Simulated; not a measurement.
# H4O4Pb4Br4, r2SCAN: a self-consistent calculation at fixed positions

Program: an electronic-structure code (development build), plane waves with its own PAW datasets. The cell is strained, with displaced atoms. It was generated, and needn't be a real material.

## Input

Lengths are in Å, energies in eV and positions fractional. Keys for the starting density, mixing and convergence are left out.

```yaml
crystal:
  lattice:
    - [7.470324, 0.100333, 0.112689]
    - [0.055499, 4.138923, -0.010844]
    - [0.152796, -0.026582, 9.955886]
  atoms:
    - { symbol: H, position: [0.295303, 0.266178, 0.373447] }
    - { symbol: H, position: [0.205739, 0.752131, 0.884282] }
    - { symbol: H, position: [0.800055, 0.269495, 0.113099] }
    - { symbol: H, position: [0.710211, 0.755924, 0.6053] }
    - { symbol: O, position: [0.385852, 0.239978, 0.459183] }
    - { symbol: O, position: [0.108125, 0.754438, 0.956614] }
    - { symbol: O, position: [0.874637, 0.262108, 0.048008] }
    - { symbol: O, position: [0.630581, 0.773871, 0.536583] }
    - { symbol: Pb, position: [0.184223, 0.267821, 0.085351] }
    - { symbol: Pb, position: [0.313893, 0.739888, 0.589847] }
    - { symbol: Pb, position: [0.686639, 0.274898, 0.419445] }
    - { symbol: Pb, position: [0.811436, 0.765252, 0.92025] }
    - { symbol: Br, position: [0.07306, 0.727787, 0.306945] }
    - { symbol: Br, position: [0.431298, 0.270882, 0.812809] }
    - { symbol: Br, position: [0.529505, 0.753945, 0.189161] }
    - { symbol: Br, position: [0.946017, 0.251015, 0.674163] }
kpoints:
  mp_grid: { grid: [3, 4, 2], shift: [0.0, 0.5, 0.0] }
magnetization:
  spin_polarized: false
scf:
  occupations: { method: fermi_dirac }
  lower_state_search: "off"
hamiltonian:
  pseudopotentials: { kind: paw }
  xc: r2scan
basis:
  ecutwfc: 500
```

## Result

- Free energy: -61200.1526 eV per cell, -3825.0095 eV per atom (its zero depends on the PAW datasets)
- Energy extrapolated to zero smearing: -61200.1526 eV per cell
- Valence electrons: 112
- k-points at the start of the run: 12
- Spin: not polarised

Electrons near each atom are the smooth valence density's integral over a sphere (radii in Å: H 0.66, O 0.95, Pb 1.40, Br 1.40). The spheres may overlap, only waves up to 11 Å⁻¹ are summed, and the values aren't ionic charges.

| Atom | Electrons |
|---|---|
| H 1 | 0.75 |
| H 2 | 0.95 |
| H 3 | 1.45 |
| H 4 | 1.18 |
| O 5 | 5.73 |
| O 6 | 5.82 |
| O 7 | 5.98 |
| O 8 | 5.90 |
| Pb 9 | 11.81 |
| Pb 10 | 11.78 |
| Pb 11 | 11.85 |
| Pb 12 | 11.81 |
| Br 13 | 6.10 |
| Br 14 | 6.09 |
| Br 15 | 6.08 |
| Br 16 | 6.08 |

Long-wave Fourier components of the smooth valence density, as its integral over the cell times exp(-iG·r), in electrons:

| h k l | d, Å | Re | Im |
|---|---|---|---|
| 0 0 1 | 9.952 | -0.22 | -0.52 |
| 1 0 0 | 7.466 | 0.01 | -1.05 |
| 1 0 1 | 6.062 | 23.4 | -0.52 |
| 1 0 -1 | 5.886 | 23.9 | -0.81 |
| 0 0 2 | 4.976 | 26.0 | -1.71 |
| 1 0 2 | 4.200 | -16.2 | 2.61 |
| 0 1 0 | 4.138 | -2.62 | 0.06 |
| 1 0 -2 | 4.083 | 17.3 | 4.81 |
| 0 1 -1 | 3.829 | 10.4 | -0.84 |
| 0 1 1 | 3.813 | -9.74 | 2.35 |
| 2 0 0 | 3.733 | -13.9 | 0.76 |
| 1 1 0 | 3.661 | 0.02 | 1.26 |
| 1 -1 0 | 3.578 | -0.81 | 1.45 |
| 2 0 1 | 3.531 | -14.4 | -0.09 |

This state isn't known to be the ground state.
